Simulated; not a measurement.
# ZnSiLi2, r2SCAN: a self-consistent calculation at fixed positions

Program: an electronic-structure code (development build), plane waves with its own PAW datasets. The cell is a known structure type with other elements put in, at an estimated volume. It was generated, and needn't be a real material.

## Input

Lengths are in Å, energies in eV and positions fractional. Keys for the starting density, mixing and convergence are left out.

```yaml
crystal:
  lattice:
    - [0.0, 3.127489, 3.127489]
    - [3.127489, 0.0, 3.127489]
    - [3.127489, 3.127489, 0.0]
  atoms:
    - { symbol: Zn, position: [0.0, 0.0, 0.0] }
    - { symbol: Si, position: [0.5, 0.5, 0.5] }
    - { symbol: Li, position: [0.25, 0.25, 0.25] }
    - { symbol: Li, position: [0.75, 0.75, 0.75] }
kpoints:
  mp_grid: { grid: [5, 5, 5], shift: [0.0, 0.0, 0.0] }
magnetization:
  spin_polarized: false
scf:
  occupations: { method: fermi_dirac }
  lower_state_search: "off"
hamiltonian:
  pseudopotentials: { kind: paw }
  xc: r2scan
basis:
  ecutwfc: 500
```

## Result

- Free energy: -4375.3190 eV per cell, -1093.8297 eV per atom (its zero depends on the PAW datasets)
- Energy extrapolated to zero smearing: -4375.2846 eV per cell
- Valence electrons: 22
- k-points at the start of the run: 10
- Spin: not polarised

Electrons near each atom are the smooth valence density's integral over a sphere (radii in Å: Zn 1.40, Si 1.40, Li 1.40). The spheres may overlap, only waves up to 11 Å⁻¹ are summed, and the values aren't ionic charges.

| Atom | Electrons |
|---|---|
| Zn 1 | 11.04 |
| Si 2 | 3.05 |
| Li 3 | 2.83 |
| Li 4 | 2.83 |

Long-wave Fourier components of the smooth valence density, as the integral over the cell of the density times exp(-iG·r), in electrons:

| h k l | d, Å | Re | Im |
|---|---|---|---|
| 0 1 0 | 3.611 | 7.58 | 0.00 |
| 1 0 0 | 3.611 | 7.58 | 0.00 |
| 1 1 1 | 3.611 | 7.58 | 0.00 |
| 0 0 1 | 3.611 | 7.58 | 0.00 |
| 0 1 1 | 3.127 | 5.98 | 0.00 |
| 1 0 1 | 3.127 | 5.98 | 0.00 |
| 1 1 0 | 3.127 | 5.98 | 0.00 |
| 1 2 1 | 2.212 | 10.2 | 0.00 |
| 2 1 1 | 2.212 | 10.2 | 0.00 |
| 0 1 -1 | 2.212 | 10.2 | 0.00 |
| 1 0 -1 | 2.212 | 10.2 | 0.00 |
| 1 1 2 | 2.212 | 10.2 | 0.00 |
| 1 -1 0 | 2.212 | 10.2 | 0.00 |
| 1 2 2 | 1.886 | 6.19 | 0.00 |

This state isn't known to be the ground state.
